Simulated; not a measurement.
# ScBr3, PBE: a self-consistent calculation at fixed positions

Program: an electronic-structure code (development build), plane waves with its own PAW datasets. The cell is a known structure type with other elements put in, then strained and with its atoms displaced. It was generated, and needn't be a real material.

## Input

Lengths are in Å, energies in eV and positions fractional. Keys for the starting density, mixing and convergence are left out.

```yaml
crystal:
  lattice:
    - [5.300788, 0.111272, 0.036306]
    - [0.111272, 5.212543, 0.027411]
    - [0.036306, 0.027411, 5.148438]
  atoms:
    - { symbol: Sc, position: [0.999652, 0.000443, 0.997676] }
    - { symbol: Br, position: [0.506241, 0.996184, 0.001155] }
    - { symbol: Br, position: [0.997963, 0.498711, 0.005052] }
    - { symbol: Br, position: [0.003397, 0.992249, 0.49985] }
kpoints:
  mp_grid: { grid: [4, 4, 4], shift: [0.5, 0.0, 0.5] }
magnetization:
  spin_polarized: false
scf:
  occupations: { method: fermi_dirac }
  lower_state_search: "off"
hamiltonian:
  pseudopotentials: { kind: paw }
  xc: pbe
basis:
  ecutwfc: 420
```

## Result

- Free energy: -10491.6051 eV per cell, -2622.9013 eV per atom (its zero depends on the PAW datasets)
- Energy extrapolated to zero smearing: -10491.6051 eV per cell
- Valence electrons: 32
- k-points at the start of the run: 32
- Spin: not polarised

Electrons near each atom are the smooth valence density's integral over a sphere (radii in Å: Sc 1.40, Br 1.40). The spheres may overlap, only waves up to 11 Å⁻¹ are summed, and the values aren't ionic charges.

| Atom | Electrons |
|---|---|
| Sc 1 | 9.53 |
| Br 2 | 6.12 |
| Br 3 | 6.14 |
| Br 4 | 6.15 |

Long-wave Fourier components of the smooth valence density, as the integral over the cell of the density times exp(-iG·r), in electrons:

| h k l | d, Å | Re | Im |
|---|---|---|---|
| 1 0 0 | 5.297 | 13.9 | 0.19 |
| 0 1 0 | 5.209 | 13.8 | 0.31 |
| 0 0 1 | 5.148 | 13.7 | -0.08 |
| 1 1 0 | 3.795 | 3.26 | 0.09 |
| 1 0 1 | 3.717 | 3.28 | 0.33 |
| 0 1 1 | 3.680 | 3.28 | 0.05 |
| 1 0 -1 | 3.667 | 3.29 | 0.30 |
| 0 1 -1 | 3.643 | 3.29 | -0.35 |
| 1 -1 0 | 3.638 | 3.30 | 0.01 |
| 1 1 1 | 3.080 | -2.64 | 0.12 |
| 1 1 -1 | 3.030 | -2.45 | -0.29 |
| 1 -1 1 | 2.974 | -2.22 | 0.60 |
| 1 -1 -1 | 2.968 | -2.20 | 0.20 |
| 2 0 0 | 2.648 | 12.2 | -0.19 |

This state isn't known to be the ground state.
